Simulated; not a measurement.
# Ba2FeMoO6, PBE: a self-consistent calculation at fixed positions

Program: an electronic-structure code (development build), plane waves with its own PAW datasets. The cell is strained, with displaced atoms. It was generated, and needn't be a real material.

## Input

Lengths are in Å, energies in eV and positions fractional. Keys for the starting density, mixing and convergence are left out.

```yaml
crystal:
  lattice:
    - [0.056333, 4.008872, 4.271625]
    - [4.064806, 0.111517, 4.216441]
    - [4.102985, 3.991868, 0.073338]
  atoms:
    - { symbol: Ba, position: [0.243551, 0.253097, 0.247554] }
    - { symbol: Ba, position: [0.751478, 0.747746, 0.753155] }
    - { symbol: Fe, position: [0.501221, 0.499518, 0.507416] }
    - { symbol: Mo, position: [0.00129, 0.007247, 0.99076] }
    - { symbol: O, position: [0.754692, 0.247442, 0.241776] }
    - { symbol: O, position: [0.241348, 0.749168, 0.25328] }
    - { symbol: O, position: [0.24558, 0.742825, 0.760909] }
    - { symbol: O, position: [0.754725, 0.243932, 0.756297] }
    - { symbol: O, position: [0.241993, 0.245012, 0.755959] }
    - { symbol: O, position: [0.760598, 0.759335, 0.241264] }
kpoints:
  mp_grid: { grid: [4, 4, 4], shift: [0.5, 0.0, 0.5] }
magnetization:
  spin_polarized: false
scf:
  occupations: { method: fermi_dirac }
  lower_state_search: "off"
hamiltonian:
  pseudopotentials: { kind: paw }
  xc: pbe
basis:
  ecutwfc: 420
```

## Result

- Free energy: -24747.0479 eV per cell, -2474.7048 eV per atom (its zero depends on the PAW datasets)
- Energy extrapolated to zero smearing: -24747.0070 eV per cell
- Valence electrons: 86
- k-points at the start of the run: 32
- Spin: not polarised

Electrons near each atom are the smooth valence density's integral over a sphere (radii in Å: Ba 1.40, Fe 1.40, Mo 1.40, O 0.95). The spheres may overlap, only waves up to 11 Å⁻¹ are summed, and the values aren't ionic charges.

| Atom | Electrons |
|---|---|
| Ba 1 | 7.40 |
| Ba 2 | 7.40 |
| Fe 3 | 15.80 |
| Mo 4 | 13.25 |
| O 5 | 5.65 |
| O 6 | 5.66 |
| O 7 | 5.67 |
| O 8 | 5.71 |
| O 9 | 5.65 |
| O 10 | 5.64 |

Long-wave Fourier components of the smooth valence density, as its integral over the cell times exp(-iG·r), in electrons:

| h k l | d, Å | Re | Im |
|---|---|---|---|
| 1 1 1 | 4.788 | -2.24 | 0.72 |
| 1 0 0 | 4.697 | -1.45 | 0.02 |
| 0 0 1 | 4.675 | -1.70 | 1.17 |
| 0 1 0 | 4.613 | -2.90 | -0.47 |
| 1 1 0 | 4.206 | 22.3 | 0.16 |
| 0 1 1 | 4.055 | 22.2 | -0.77 |
| 1 0 1 | 3.942 | 22.2 | -0.27 |
| 1 2 1 | 2.925 | 16.1 | -0.79 |
| 2 1 1 | 2.922 | 16.2 | -0.29 |
| 1 0 -1 | 2.913 | 16.1 | 0.53 |
| 1 1 2 | 2.860 | 15.7 | -0.51 |
| 0 1 -1 | 2.832 | 15.4 | -0.11 |
| 1 -1 0 | 2.794 | 15.2 | 0.66 |
| 2 2 1 | 2.543 | -4.86 | 0.32 |

This state isn't known to be the ground state.
